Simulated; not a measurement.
# S2CsCo2, a composed functional: a self-consistent calculation at fixed positions

Program: an electronic-structure code (development build), plane waves with its own PAW datasets. The cell is a known structure type with other elements put in, at an estimated volume. It was generated, and needn't be a real material.

## Input

Lengths are in Å, energies in eV and positions fractional. Keys for the starting density, mixing and convergence are left out.

```yaml
crystal:
  lattice:
    - [0.0, 3.898291, 0.0]
    - [3.898291, 0.0, 0.0]
    - [1.949145, 1.949145, -6.596039]
  atoms:
    - { symbol: S, position: [0.36, 0.36, 0.28] }
    - { symbol: S, position: [0.64, 0.64, 0.72] }
    - { symbol: Cs, position: [0.0, 0.0, 0.0] }
    - { symbol: Co, position: [0.75, 0.25, 0.5] }
    - { symbol: Co, position: [0.25, 0.75, 0.5] }
kpoints:
  mp_grid: { grid: [5, 5, 3], shift: [0.5, 0.5, 0.5] }
magnetization:
  spin_polarized: false
scf:
  occupations: { method: gaussian, width: 0.1251 }
  lower_state_search: "off"
hamiltonian:
  pseudopotentials: { kind: paw }
  xc: { exchange: r2scan, correlation: pbe }
basis:
  ecutwfc: 500
```

## Result

- Free energy: -17760.4105 eV per cell, -3552.0821 eV per atom (its zero depends on the PAW datasets)
- Energy extrapolated to zero smearing: -17760.3862 eV per cell
- Valence electrons: 55
- k-points at the start of the run: 24
- Spin: not polarised

Electrons near each atom are the smooth valence density's integral over a sphere (radii in Å: S 1.32, Cs 1.40, Co 1.39). The spheres may overlap, only waves up to 11 Å⁻¹ are summed, and the values aren't ionic charges.

| Atom | Electrons |
|---|---|
| S 1 | 5.39 |
| S 2 | 5.39 |
| Cs 3 | 6.77 |
| Co 4 | 16.49 |
| Co 5 | 16.49 |

Long-wave Fourier components of the smooth valence density, as its integral over the cell times exp(-iG·r), in electrons:

| h k l | d, Å | Re | Im |
|---|---|---|---|
| 0 0 1 | 6.596 | -26.6 | 0.00 |
| 0 1 0 | 3.739 | -0.24 | 0.00 |
| 0 1 1 | 3.739 | -0.24 | 0.00 |
| 1 0 0 | 3.739 | -0.24 | 0.00 |
| 1 0 1 | 3.739 | -0.24 | 0.00 |
| 0 0 2 | 3.298 | 24.2 | 0.00 |
| 0 1 2 | 2.917 | 7.08 | 0.00 |
| 0 1 -1 | 2.917 | 7.08 | 0.00 |
| 1 0 2 | 2.917 | 7.08 | 0.00 |
| 1 0 -1 | 2.917 | 7.08 | 0.00 |
| 1 1 1 | 2.756 | -17.1 | 0.00 |
| 1 -1 0 | 2.756 | -17.1 | 0.00 |
| 1 1 0 | 2.543 | 24.2 | 0.00 |
| 1 1 2 | 2.543 | 24.2 | 0.00 |

This state isn't known to be the ground state.
